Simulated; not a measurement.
# PtMnSbNi4CeCd, PBE: a self-consistent calculation at fixed positions

Program: an electronic-structure code (development build), plane waves with its own PAW datasets. The cell is a stack of two films. It was generated, and needn't be a real material.

## Input

Lengths are in Å, energies in eV and positions fractional. Keys for the starting density, mixing and convergence are left out.

```yaml
crystal:
  lattice:
    - [4.842345, 0.050587, 0.049111]
    - [2.377363, -4.032071, 0.085429]
    - [0.089943, -0.128731, 8.753031]
  atoms:
    - { symbol: Pt, position: [0.64841, 0.009481, 0.156321] }
    - { symbol: Mn, position: [0.259341, 0.776047, 0.095553] }
    - { symbol: Sb, position: [0.938511, 0.383657, 0.257905] }
    - { symbol: Ni, position: [0.131392, 0.332017, 0.874924] }
    - { symbol: Ni, position: [0.627314, 0.333571, 0.855235] }
    - { symbol: Ni, position: [0.128647, 0.849961, 0.862638] }
    - { symbol: Ni, position: [0.942758, 0.223552, 0.565842] }
    - { symbol: Ce, position: [0.63105, 0.806662, 0.675105] }
    - { symbol: Cd, position: [0.233659, 0.566891, 0.521691] }
kpoints:
  mp_grid: { grid: [4, 5, 2], shift: [0.0, 0.0, 0.0] }
magnetization:
  spin_polarized: false
scf:
  occupations: { method: fermi_dirac }
  lower_state_search: "off"
hamiltonian:
  pseudopotentials: { kind: paw }
  xc: pbe
basis:
  ecutwfc: 420
```

## Result

- Free energy: -61093.0304 eV per cell, -6788.1145 eV per atom (its zero depends on the PAW datasets)
- Energy extrapolated to zero smearing: -61092.8035 eV per cell
- Valence electrons: 152
- k-points at the start of the run: 22
- Spin: not polarised

Electrons near each atom are the smooth valence density's integral over a sphere (radii in Å: Pt 1.40, Mn 1.40, Sb 1.40, Ni 1.38, Ce 1.40, Cd 1.40). The spheres may overlap, only waves up to 11 Å⁻¹ are summed, and the values aren't ionic charges.

| Atom | Electrons |
|---|---|
| Pt 1 | 16.84 |
| Mn 2 | 14.38 |
| Sb 3 | 13.00 |
| Ni 4 | 17.59 |
| Ni 5 | 17.66 |
| Ni 6 | 17.99 |
| Ni 7 | 17.55 |
| Ce 8 | 9.51 |
| Cd 9 | 18.85 |

Long-wave Fourier components of the smooth valence density, as its integral over the cell times exp(-iG·r), in electrons:

| h k l | d, Å | Re | Im |
|---|---|---|---|
| 0 0 1 | 8.749 | 15.2 | 22.1 |
| 0 0 2 | 4.374 | 3.45 | 0.95 |
| 1 0 0 | 4.197 | 23.1 | -13.7 |
| 1 1 0 | 4.117 | 21.0 | 0.31 |
| 0 1 0 | 4.055 | -8.39 | -12.6 |
| 1 0 1 | 3.788 | -0.95 | 1.90 |
| 1 0 -1 | 3.780 | -19.7 | -10.0 |
| 1 1 1 | 3.774 | 6.57 | 18.9 |
| 0 1 1 | 3.722 | 24.6 | -2.70 |
| 1 1 -1 | 3.679 | 3.25 | -10.9 |
| 0 1 -1 | 3.638 | 6.31 | 12.4 |
| 1 1 2 | 3.049 | 14.5 | 13.8 |
| 1 0 2 | 3.032 | 17.9 | -13.7 |
| 1 0 -2 | 3.025 | -4.18 | -32.4 |

This state isn't known to be the ground state.
